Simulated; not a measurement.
# Cu2Se, a composed functional: a self-consistent calculation at fixed positions

Program: an electronic-structure code (development build), plane waves with its own PAW datasets. The cell matches entry 9008064 of the Crystallography Open Database, at 0.964 times its volume per atom.

## Input

Lengths are in Å, energies in eV and positions fractional. Keys for the starting density, mixing and convergence are left out.

```yaml
crystal:
  lattice:
    - [0.0, 2.88411083, 2.88411083]
    - [2.88411083, 0.0, 2.88411083]
    - [2.88411083, 2.88411083, 0.0]
  atoms:
    - { symbol: Cu, position: [0.25, 0.25, 0.25] }
    - { symbol: Cu, position: [0.5, 0.5, 0.5] }
    - { symbol: Se, position: [0.0, 0.0, 0.0] }
kpoints:
  mp_grid: { grid: [5, 5, 5], shift: [0.0, 0.0, 0.0] }
magnetization:
  spin_polarized: false
scf:
  occupations: { method: fermi_dirac }
  lower_state_search: "off"
hamiltonian:
  pseudopotentials: { kind: paw }
  xc: { exchange: r2scan, correlation: pbesol }
basis:
  ecutwfc: 500
```

## Result

- Free energy: -18755.9554 eV per cell, -6251.9851 eV per atom (its zero depends on the PAW datasets)
- Energy extrapolated to zero smearing: -18755.9502 eV per cell
- Valence electrons: 54
- k-points at the start of the run: 10
- Spin: not polarised

Electrons near each atom are the smooth valence density's integral over a sphere (radii in Å: Cu 1.40, Se 1.40). The spheres may overlap, only waves up to 11 Å⁻¹ are summed, and the values aren't ionic charges.

| Atom | Electrons |
|---|---|
| Cu 1 | 18.70 |
| Cu 2 | 18.29 |
| Se 3 | 15.05 |

Long-wave Fourier components of the smooth valence density, as its integral over the cell times exp(-iG·r), in electrons:

| h k l | d, Å | Re | Im |
|---|---|---|---|
| 0 0 1 | 3.330 | -3.65 | -15.2 |
| 0 1 0 | 3.330 | -3.65 | -15.2 |
| 1 0 0 | 3.330 | -3.65 | -15.2 |
| 1 1 1 | 3.330 | -3.65 | 15.2 |
| 0 1 1 | 2.884 | 10.6 | 0.00 |
| 1 0 1 | 2.884 | 10.6 | 0.00 |
| 1 1 0 | 2.884 | 10.6 | 0.00 |
| 0 1 -1 | 2.039 | 31.2 | 0.00 |
| 1 0 -1 | 2.039 | 31.2 | 0.00 |
| 1 1 2 | 2.039 | 31.2 | 0.00 |
| 1 -1 0 | 2.039 | 31.2 | 0.00 |
| 1 2 1 | 2.039 | 31.2 | 0.00 |
| 2 1 1 | 2.039 | 31.2 | 0.00 |
| 0 1 2 | 1.739 | -3.53 | 10.1 |

This state isn't known to be the ground state.
